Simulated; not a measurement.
# Ni2HoSi2, PBE +U with spin-orbit coupling: a self-consistent calculation at fixed positions

Program: an electronic-structure code (development build), plane waves with its own PAW datasets. The cell is strained, with displaced atoms. It was generated, and needn't be a real material.

## Input

Lengths are in Å, energies in eV and positions fractional. Keys for the starting density, mixing and convergence are left out.

```yaml
crystal:
  lattice:
    - [0.159764, 3.832459, 0.014308]
    - [3.982302, 0.159764, -0.009826]
    - [2.082919, 1.978805, -4.753578]
  atoms:
    - { symbol: Ni, position: [0.772768, 0.240719, 0.473873], spin: 2, spin_axis: [0.37501, 0.35626, -0.85583] }
    - { symbol: Ni, position: [0.218589, 0.706457, 0.487984], spin: -2, spin_axis: [0.37501, 0.35626, -0.85583] }
    - { symbol: Ho, position: [0.977998, 0.978852, 0.005706], spin: 4, spin_axis: [0.37501, 0.35626, -0.85583] }
    - { symbol: Si, position: [0.420239, 0.421802, 0.243274] }
    - { symbol: Si, position: [0.641188, 0.507517, 0.827565] }
kpoints:
  mp_grid: { grid: [5, 5, 4], shift: [0.5, 0.5, 0.5] }
magnetization:
  noncollinear: true
  spin_orbit: true
scf:
  occupations: { method: gaussian, width: 0.041 }
hamiltonian:
  pseudopotentials: { kind: paw_fr }
  xc: pbe
  hubbard:
    projectors: all-electron-ortho-atomic
    sites:
      - { species: Ho, l: f, u_eff: 2.91 }
      - { species: Ni, l: d, u_eff: 3.94 }
basis:
  ecutwfc: 420
```

## Result

- Free energy: -24281.2190 eV per cell, -4856.2438 eV per atom (its zero depends on the PAW datasets)
- Energy extrapolated to zero smearing: -24281.2178 eV per cell
- Valence electrons: 65
- k-points at the start of the run: 100
- Spin: spinor wavefunctions
- Total spin moment of the cell: about (0.4, -0.6, -3.7) μB

Electrons near each atom are the smooth valence density's integral over a sphere (radii in Å: Ni 1.38, Ho 1.40, Si 1.40). The spheres may overlap, only waves up to 11 Å⁻¹ are summed, and the values aren't ionic charges. The spin moments are the program's own, under a smooth weight round each atom that overlaps its neighbours', so an atom can show some of a neighbour's spin and they needn't add up to the total.

| Atom | Electrons | Spin moment (x, y, z), μB |
|---|---|---|
| Ni 1 | 18.04 | 0.00, 0.00, -0.01 |
| Ni 2 | 18.11 | 0.00, 0.00, -0.01 |
| Ho 3 | 19.02 | 0.39, -0.58, -3.54 |
| Si 4 | 4.53 | 0.00, 0.00, 0.00 |
| Si 5 | 3.95 | 0.00, 0.00, 0.00 |

Eigenvalues of the Hubbard occupation matrices (spin and orbital together):

- Ni 1 3d: 0.86 0.88 0.89 0.90 0.90 0.91 0.91 0.91 0.93 0.93
- Ni 2 3d: 0.87 0.88 0.89 0.89 0.90 0.90 0.92 0.92 0.94 0.94
- Ho 3 4f: 0.01 0.02 0.03 0.04 0.99 1.00 1.00 1.00 1.00 1.00 1.00 1.00 1.00 1.00

Long-wave Fourier components of the smooth valence density, as the integral over the cell of the density times exp(-iG·r), in electrons:

| h k l | d, Å | Re | Im |
|---|---|---|---|
| 0 0 1 | 4.756 | -13.4 | -4.77 |
| 0 1 1 | 3.672 | 15.2 | 2.01 |
| 0 1 0 | 3.658 | 8.55 | 0.72 |
| 1 0 0 | 3.557 | 17.3 | 2.73 |
| 1 0 1 | 3.538 | 8.70 | 2.12 |
| 1 1 1 | 2.874 | -10.3 | -5.45 |
| 1 -1 0 | 2.648 | -12.0 | 3.07 |
| 0 1 2 | 2.485 | 11.8 | 0.35 |
| 0 1 -1 | 2.471 | 15.0 | 2.01 |
| 1 1 0 | 2.462 | 34.8 | 7.64 |
| 1 1 2 | 2.458 | 33.0 | 12.4 |
| 1 0 -1 | 2.450 | 6.40 | 2.45 |
| 1 0 2 | 2.431 | 13.3 | 1.12 |
| 0 0 2 | 2.378 | 33.7 | 5.22 |

This state isn't known to be the ground state. An open f shell has many self-consistent states, and a run often ends in a higher one.
